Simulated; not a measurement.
# Gd4Rh4Ga4, r2SCAN: a self-consistent calculation at fixed positions

Program: an electronic-structure code (development build), plane waves with its own PAW datasets. The cell is a known structure type with other elements put in, at an estimated volume. It was generated, and needn't be a real material.

## Input

Lengths are in Å, energies in eV and positions fractional. Keys for the starting density, mixing and convergence are left out.

```yaml
crystal:
  lattice:
    - [6.857484, 0.0, 0.0]
    - [0.0, 4.380147, 0.0]
    - [0.0, 0.0, 7.588338]
  atoms:
    - { symbol: Gd, position: [0.975, 0.25, 0.697] }
    - { symbol: Gd, position: [0.525, 0.75, 0.197] }
    - { symbol: Gd, position: [0.475, 0.25, 0.803] }
    - { symbol: Gd, position: [0.025, 0.75, 0.303] }
    - { symbol: Rh, position: [0.215, 0.25, 0.107] }
    - { symbol: Rh, position: [0.285, 0.75, 0.607] }
    - { symbol: Rh, position: [0.715, 0.25, 0.393] }
    - { symbol: Rh, position: [0.785, 0.75, 0.893] }
    - { symbol: Ga, position: [0.327, 0.25, 0.415] }
    - { symbol: Ga, position: [0.173, 0.75, 0.915] }
    - { symbol: Ga, position: [0.827, 0.25, 0.085] }
    - { symbol: Ga, position: [0.673, 0.75, 0.585] }
kpoints:
  mp_grid: { grid: [3, 4, 3], shift: [0.0, 0.5, 0.0] }
magnetization:
  spin_polarized: false
scf:
  occupations: { method: gaussian, width: 0.0293 }
  lower_state_search: standard
hamiltonian:
  pseudopotentials: { kind: paw }
  xc: r2scan
basis:
  ecutwfc: 500
```

## Result

- Free energy: -78184.9864 eV per cell, -6515.4155 eV per atom (its zero depends on the PAW datasets)
- Energy extrapolated to zero smearing: -78184.9846 eV per cell
- Valence electrons: 192
- k-points at the start of the run: 18 (the crystal's symmetry wasn't imposed)
- Spin: not polarised

Electrons near each atom are the smooth valence density's integral over a sphere (radii in Å: Gd 1.40, Rh 1.40, Ga 1.40). The spheres may overlap, only waves up to 11 Å⁻¹ are summed, and the values aren't ionic charges.

| Atom | Electrons |
|---|---|
| Gd 1 | 15.98 |
| Gd 2 | 15.98 |
| Gd 3 | 15.98 |
| Gd 4 | 15.98 |
| Rh 5 | 16.44 |
| Rh 6 | 16.44 |
| Rh 7 | 16.44 |
| Rh 8 | 16.44 |
| Ga 9 | 12.26 |
| Ga 10 | 12.26 |
| Ga 11 | 12.26 |
| Ga 12 | 12.26 |

Long-wave Fourier components of the smooth valence density, as its integral over the cell times exp(-iG·r), in electrons:

| h k l | d, Å | Re | Im |
|---|---|---|---|
| 1 0 1 | 5.088 | 9.18 | 0.00 |
| 1 0 -1 | 5.088 | 9.18 | 0.00 |
| 0 0 2 | 3.794 | -8.46 | 0.00 |
| 0 1 1 | 3.793 | -5.14 | 0.00 |
| 0 1 -1 | 3.793 | 5.14 | 0.00 |
| 2 0 0 | 3.429 | -21.0 | 0.00 |
| 1 0 2 | 3.320 | -10.2 | 0.00 |
| 1 0 -2 | 3.320 | 10.2 | 0.00 |
| 1 1 1 | 3.320 | -8.68 | 0.00 |
| 1 1 -1 | 3.320 | -8.68 | 0.00 |
| 1 -1 1 | 3.320 | 8.67 | 0.00 |
| 1 -1 -1 | 3.320 | 8.67 | 0.00 |
| 2 0 1 | 3.125 | -8.93 | 0.00 |
| 2 0 -1 | 3.125 | 8.93 | 0.00 |

This state isn't known to be the ground state.
